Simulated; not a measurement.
# P5Sc5, PBE: a self-consistent calculation at fixed positions

Program: an electronic-structure code (development build), plane waves with its own PAW datasets. The cell is a slab in vacuum. It was generated, and needn't be a real material.

## Input

Lengths are in Å, energies in eV and positions fractional. Keys for the starting density, mixing and convergence are left out.

```yaml
crystal:
  lattice:
    - [3.793534, 0.0, 0.0]
    - [2.006104, -3.263383, 0.0]
    - [0.0, 0.0, 26.984848]
  atoms:
    - { symbol: P, position: [0.599868, 0.600629, 0.027168] }
    - { symbol: P, position: [0.998747, 0.845224, 0.132188] }
    - { symbol: P, position: [0.298028, 0.181222, 0.252356] }
    - { symbol: P, position: [0.559893, 0.662977, 0.372285] }
    - { symbol: P, position: [0.061906, 0.851039, 0.474387] }
    - { symbol: Sc, position: [0.271854, 0.329128, 0.077946] }
    - { symbol: Sc, position: [0.58156, 0.61011, 0.199698] }
    - { symbol: Sc, position: [0.962332, 0.846737, 0.304961] }
    - { symbol: Sc, position: [0.343605, 0.209945, 0.41904] }
    - { symbol: Sc, position: [0.655587, 0.555245, 0.531893] }
kpoints:
  mp_grid: { grid: [6, 6, 1], shift: [0.5, 0.5, 0.0] }
magnetization:
  spin_polarized: false
scf:
  occupations: { method: fermi_dirac }
  lower_state_search: "off"
hamiltonian:
  pseudopotentials: { kind: paw }
  xc: pbe
basis:
  ecutwfc: 420
```

## Result

- Free energy: -14465.5147 eV per cell, -1446.5515 eV per atom (its zero depends on the PAW datasets)
- Energy extrapolated to zero smearing: -14465.3797 eV per cell
- Valence electrons: 80
- k-points at the start of the run: 18
- Spin: not polarised

Electrons near each atom are the smooth valence density's integral over a sphere (radii in Å: P 1.39, Sc 1.40). The spheres may overlap, only waves up to 11 Å⁻¹ are summed, and the values aren't ionic charges.

| Atom | Electrons |
|---|---|
| P 1 | 4.27 |
| P 2 | 4.64 |
| P 3 | 4.82 |
| P 4 | 4.78 |
| P 5 | 4.68 |
| Sc 6 | 9.89 |
| Sc 7 | 9.62 |
| Sc 8 | 9.58 |
| Sc 9 | 9.89 |
| Sc 10 | 9.42 |

Long-wave Fourier components of the smooth valence density, as the integral over the cell of the density times exp(-iG·r), in electrons:

| h k l | d, Å | Re | Im |
|---|---|---|---|
| 0 0 1 | 26.985 | -11.0 | -42.6 |
| 0 0 2 | 13.492 | 8.20 | -3.28 |
| 0 0 3 | 8.995 | -7.41 | -9.03 |
| 0 0 4 | 6.746 | 5.90 | -7.22 |
| 0 0 5 | 5.397 | -4.32 | -5.00 |
| 0 0 6 | 4.497 | -5.21 | -9.04 |
| 0 0 7 | 3.855 | -2.54 | 3.33 |
| 0 0 8 | 3.373 | -13.4 | -7.05 |
| 1 1 0 | 3.327 | -3.54 | -1.70 |
| 1 1 1 | 3.302 | 1.97 | 5.65 |
| 1 1 -1 | 3.302 | -5.00 | 1.51 |
| 0 1 0 | 3.263 | -8.53 | 4.32 |
| 0 1 1 | 3.240 | 1.58 | -2.94 |
| 0 1 -1 | 3.240 | -6.57 | -2.73 |

This state isn't known to be the ground state.
